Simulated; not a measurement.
# ScInAg2, PBE: a self-consistent calculation at fixed positions

Program: an electronic-structure code (development build), plane waves with its own PAW datasets. The cell is strained, with displaced atoms. It was generated, and needn't be a real material.

## Input

Lengths are in Å, energies in eV and positions fractional. Keys for the starting density, mixing and convergence are left out.

```yaml
crystal:
  lattice:
    - [-0.007285, 3.377603, 3.373858]
    - [3.380666, 0.000346, 3.366227]
    - [3.367855, 3.357161, 0.013157]
  atoms:
    - { symbol: Sc, position: [0.493929, 0.537898, 0.489421] }
    - { symbol: In, position: [0.984001, 0.030894, 0.975283] }
    - { symbol: Ag, position: [0.22486, 0.280568, 0.225003] }
    - { symbol: Ag, position: [0.756614, 0.77903, 0.72994] }
kpoints:
  mp_grid: { grid: [5, 5, 5], shift: [0.0, 0.5, 0.0] }
magnetization:
  spin_polarized: false
scf:
  occupations: { method: fermi_dirac }
  lower_state_search: "off"
hamiltonian:
  pseudopotentials: { kind: paw }
  xc: pbe
basis:
  ecutwfc: 420
```

## Result

- Free energy: -22915.9932 eV per cell, -5728.9983 eV per atom (its zero depends on the PAW datasets)
- Energy extrapolated to zero smearing: -22915.9682 eV per cell
- Valence electrons: 62
- k-points at the start of the run: 63
- Spin: not polarised

Electrons near each atom are the smooth valence density's integral over a sphere (radii in Å: Sc 1.40, In 1.40, Ag 1.40). The spheres may overlap, only waves up to 11 Å⁻¹ are summed, and the values aren't ionic charges.

| Atom | Electrons |
|---|---|
| Sc 1 | 9.51 |
| In 2 | 11.55 |
| Ag 3 | 18.17 |
| Ag 4 | 18.17 |

Long-wave Fourier components of the smooth valence density, as the integral over the cell of the density times exp(-iG·r), in electrons:

| h k l | d, Å | Re | Im |
|---|---|---|---|
| 1 0 0 | 3.904 | 4.48 | 0.81 |
| 1 1 1 | 3.893 | -1.62 | 1.55 |
| 0 1 0 | 3.893 | 1.48 | 0.05 |
| 0 0 1 | 3.873 | 1.94 | 0.98 |
| 0 1 1 | 3.378 | -12.2 | -0.27 |
| 1 0 1 | 3.367 | -11.7 | -2.56 |
| 1 1 0 | 3.363 | -11.9 | 1.34 |
| 1 -1 0 | 2.392 | 30.4 | 8.09 |
| 2 1 1 | 2.387 | 31.0 | 1.90 |
| 1 2 1 | 2.385 | 30.7 | -6.17 |
| 1 0 -1 | 2.381 | 31.3 | -2.17 |
| 1 1 2 | 2.378 | 30.9 | 4.06 |
| 0 1 -1 | 2.372 | 29.7 | -10.1 |
| 1 -1 -1 | 2.039 | -0.80 | -0.36 |

This state isn't known to be the ground state.
